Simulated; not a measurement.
# Nb2S2C, PBE +U with spin-orbit coupling: a self-consistent calculation at fixed positions

Program: an electronic-structure code (development build), plane waves with its own PAW datasets. The cell is strained, with displaced atoms. It was generated, and needn't be a real material.

## Input

Lengths are in Å, energies in eV and positions fractional. Keys for the starting density, mixing and convergence are left out.

```yaml
crystal:
  lattice:
    - [3.15678, 0.001271, 0.00299]
    - [-1.577289, 2.704689, -0.007186]
    - [0.007817, -0.017181, 8.252451]
  atoms:
    - { symbol: Nb, position: [0.282304, 0.610983, 0.130062], spin: 1, spin_axis: [0.00095, -0.00208, 1.0] }
    - { symbol: Nb, position: [0.656816, 0.307198, 0.862416], spin: 1, spin_axis: [0.00095, -0.00208, 1.0] }
    - { symbol: S, position: [0.357286, 0.677027, 0.664293] }
    - { symbol: S, position: [0.680918, 0.364008, 0.327935] }
    - { symbol: C, position: [0.007132, 0.972303, 0.991702] }
kpoints:
  mp_grid: { grid: [7, 7, 2], shift: [0.0, 0.5, 0.0] }
magnetization:
  noncollinear: true
  spin_orbit: true
scf:
  occupations: { method: fermi_dirac }
hamiltonian:
  pseudopotentials: { kind: paw_fr }
  xc: pbe
  hubbard:
    projectors: all-electron-ortho-atomic
    sites: [{ species: Nb, l: d, u_eff: 3.12 }]
basis:
  ecutwfc: 420
```

## Result

- Free energy: -11157.3692 eV per cell, -2231.4738 eV per atom (its zero depends on the PAW datasets)
- Energy extrapolated to zero smearing: -11157.3540 eV per cell
- Valence electrons: 42
- k-points at the start of the run: 98
- Spin: spinor wavefunctions, with every site's spin moment under 0.01 μB

Electrons near each atom are the smooth valence density's integral over a sphere (radii in Å: Nb 1.40, S 1.32, C 1.06). The spheres may overlap, only waves up to 11 Å⁻¹ are summed, and the values aren't ionic charges.

| Atom | Electrons |
|---|---|
| Nb 1 | 12.02 |
| Nb 2 | 12.06 |
| S 3 | 5.51 |
| S 4 | 5.52 |
| C 5 | 4.35 |

Eigenvalues of the Hubbard occupation matrices (spin and orbital together):

- Nb 1 4d: 0.37 0.37 0.40 0.40 0.41 0.41 0.43 0.43 0.46 0.46
- Nb 2 4d: 0.36 0.36 0.38 0.38 0.42 0.42 0.44 0.44 0.46 0.46

Long-wave Fourier components of the smooth valence density, as its integral over the cell times exp(-iG·r), in electrons:

| h k l | d, Å | Re | Im |
|---|---|---|---|
| 0 0 1 | 8.252 | 14.1 | 0.44 |
| 0 0 2 | 4.126 | -2.90 | 0.02 |
| 0 0 3 | 2.751 | -3.27 | -0.04 |
| 1 0 0 | 2.728 | -4.69 | -0.70 |
| 1 -1 0 | 2.726 | -6.15 | -0.08 |
| 0 1 0 | 2.705 | -6.99 | -1.09 |
| 1 -1 1 | 2.591 | 2.80 | -0.56 |
| 1 0 -1 | 2.590 | 4.97 | 0.94 |
| 1 0 1 | 2.589 | -4.47 | -2.66 |
| 1 -1 -1 | 2.585 | -5.21 | 0.37 |
| 0 1 -1 | 2.574 | -5.01 | -2.95 |
| 0 1 1 | 2.567 | 2.56 | 1.36 |
| 1 -1 2 | 2.278 | 12.8 | -0.19 |
| 1 0 -2 | 2.276 | 13.3 | 0.58 |

This state isn't known to be the ground state.
